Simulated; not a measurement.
# Ru3YB2, PBEsol with spin-orbit coupling: a self-consistent calculation at fixed positions

Program: an electronic-structure code (development build), plane waves with its own PAW datasets. The cell is a known structure type with other elements put in, at an estimated volume. It was generated, and needn't be a real material.

## Input

Lengths are in Å, energies in eV and positions fractional. Keys for the starting density, mixing and convergence are left out.

```yaml
crystal:
  lattice:
    - [2.7865354, 4.82641671, 0.0]
    - [-2.7865354, 4.82641671, 0.0]
    - [0.0, 0.0, 3.07381251]
  atoms:
    - { symbol: Ru, position: [0.5, 0.5, 0.5], spin: 2, spin_axis: [0.0, 0.0, 1.0] }
    - { symbol: Ru, position: [0.5, 0.0, 0.5], spin: 2, spin_axis: [0.0, 0.0, 1.0] }
    - { symbol: Ru, position: [0.0, 0.5, 0.5], spin: 2, spin_axis: [0.0, 0.0, 1.0] }
    - { symbol: "Y", position: [0.0, 0.0, 0.0] }
    - { symbol: B, position: [0.3333, 0.3334, 0.0] }
    - { symbol: B, position: [0.6666, 0.6667, 0.0] }
kpoints:
  mp_grid: { grid: [4, 4, 6], shift: [0.0, 0.0, 0.0] }
magnetization:
  noncollinear: true
  spin_orbit: true
scf:
  occupations: { method: fermi_dirac }
hamiltonian:
  pseudopotentials: { kind: paw_fr }
  xc: pbesol
basis:
  ecutwfc: 420
```

## Result

- Free energy: -21557.9160 eV per cell, -3592.9860 eV per atom (its zero depends on the PAW datasets)
- Energy extrapolated to zero smearing: -21557.8416 eV per cell
- Valence electrons: 65
- k-points at the start of the run: 40
- Spin: spinor wavefunctions, with every site's spin moment under 0.01 μB

Electrons near each atom are the smooth valence density's integral over a sphere (radii in Å: Ru 1.40, Y 1.40, B 1.15). The spheres may overlap, only waves up to 11 Å⁻¹ are summed, and the values aren't ionic charges.

| Atom | Electrons |
|---|---|
| Ru 1 | 15.39 |
| Ru 2 | 15.39 |
| Ru 3 | 15.39 |
| Y 4 | 8.91 |
| B 5 | 3.02 |
| B 6 | 3.02 |

Long-wave Fourier components of the smooth valence density, as its integral over the cell times exp(-iG·r), in electrons:

| h k l | d, Å | Re | Im |
|---|---|---|---|
| 0 1 0 | 4.826 | -7.29 | 0.00 |
| 1 0 0 | 4.826 | -7.29 | 0.00 |
| 1 1 0 | 4.826 | -7.29 | 0.00 |
| 0 0 1 | 3.074 | -21.3 | 0.00 |
| 1 -1 0 | 2.787 | -1.99 | 0.00 |
| 1 2 0 | 2.787 | -1.99 | 0.00 |
| 2 1 0 | 2.787 | -1.99 | 0.00 |
| 0 1 1 | 2.593 | 11.6 | 0.00 |
| 0 1 -1 | 2.593 | 11.6 | 0.00 |
| 1 0 1 | 2.593 | 11.6 | 0.00 |
| 1 0 -1 | 2.593 | 11.6 | 0.00 |
| 1 1 1 | 2.593 | 11.6 | 0.00 |
| 1 1 -1 | 2.593 | 11.6 | 0.00 |
| 0 2 0 | 2.413 | 25.7 | 0.00 |

This state isn't known to be the ground state.
